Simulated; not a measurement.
# Cu2Ag2O4, r2SCAN +U: a self-consistent calculation at fixed positions

Program: an electronic-structure code (development build), plane waves with its own PAW datasets. The cell is a known structure type with other elements put in, at an estimated volume. It was generated, and needn't be a real material.

## Input

Lengths are in Å, energies in eV and positions fractional. Keys for the starting density, mixing and convergence are left out.

```yaml
crystal:
  lattice:
    - [6.0153174, 0.0, 0.0]
    - [-1.50382935, 2.60471029, 0.0]
    - [0.0, -1.7364705, 6.26637932]
  atoms:
    - { symbol: Cu, position: [0.25, 0.0, 0.5] }
    - { symbol: Cu, position: [0.75, 0.0, 0.5] }
    - { symbol: Ag, position: [0.0, 0.0, 0.0] }
    - { symbol: Ag, position: [0.5, 0.0, 0.0] }
    - { symbol: O, position: [0.05775, 0.231, 0.3465] }
    - { symbol: O, position: [0.55775, 0.231, 0.3465] }
    - { symbol: O, position: [0.44225, 0.769, 0.6535] }
    - { symbol: O, position: [0.94225, 0.769, 0.6535] }
kpoints:
  mp_grid: { grid: [4, 7, 3], shift: [0.0, 0.0, 0.0] }
magnetization:
  spin_polarized: true
scf:
  occupations: { method: fermi_dirac }
hamiltonian:
  pseudopotentials: { kind: paw }
  xc: r2scan
  hubbard:
    projectors: all-electron-ortho-atomic
    sites: [{ species: Cu, l: d, u_eff: 1.27 }]
basis:
  ecutwfc: 500
```

## Result

- Free energy: -30737.4281 eV per cell, -3842.1785 eV per atom (its zero depends on the PAW datasets)
- Energy extrapolated to zero smearing: -30737.4141 eV per cell
- Valence electrons: 100
- k-points at the start of the run: 43 (the crystal's symmetry wasn't imposed)
- Spin: collinear
- Total spin moment of the cell: about 3.9 μB

Electrons near each atom are the smooth valence density's integral over a sphere (radii in Å: Cu 1.40, Ag 1.40, O 0.95). The spheres may overlap, only waves up to 11 Å⁻¹ are summed, and the values aren't ionic charges. The spin moments are the program's own, from other spheres that don't overlap.

| Atom | Electrons | Spin moment, μB |
|---|---|---|
| Cu 1 | 19.22 | 0.98 |
| Cu 2 | 19.22 | 0.98 |
| Ag 3 | 18.01 | 0.04 |
| Ag 4 | 18.01 | 0.04 |
| O 5 | 5.63 | 0.45 |
| O 6 | 5.63 | 0.45 |
| O 7 | 5.63 | 0.45 |
| O 8 | 5.63 | 0.45 |

Long-wave Fourier components of the smooth valence density, as the integral over the cell of the density times exp(-iG·r), in electrons:

| h k l | d, Å | Re | Im |
|---|---|---|---|
| 0 0 1 | 6.266 | -13.9 | 0.00 |
| 0 0 2 | 3.133 | 48.8 | 0.00 |
| 0 1 -1 | 2.580 | 7.50 | 0.00 |
| 2 0 0 | 2.580 | 7.50 | 0.00 |
| 2 -1 0 | 2.580 | 7.50 | 0.00 |
| 0 1 0 | 2.510 | 49.9 | 0.00 |
| 2 0 -1 | 2.510 | 49.9 | 0.00 |
| 2 -1 1 | 2.510 | 49.9 | 0.00 |
| 0 1 -2 | 2.278 | 30.9 | 0.00 |
| 2 0 1 | 2.278 | 30.9 | 0.00 |
| 2 -1 -1 | 2.278 | 30.9 | 0.00 |
| 0 1 1 | 2.141 | -17.0 | 0.00 |
| 2 0 -2 | 2.141 | -17.0 | 0.00 |
| 2 -1 2 | 2.141 | -17.0 | 0.00 |

This state isn't known to be the ground state.
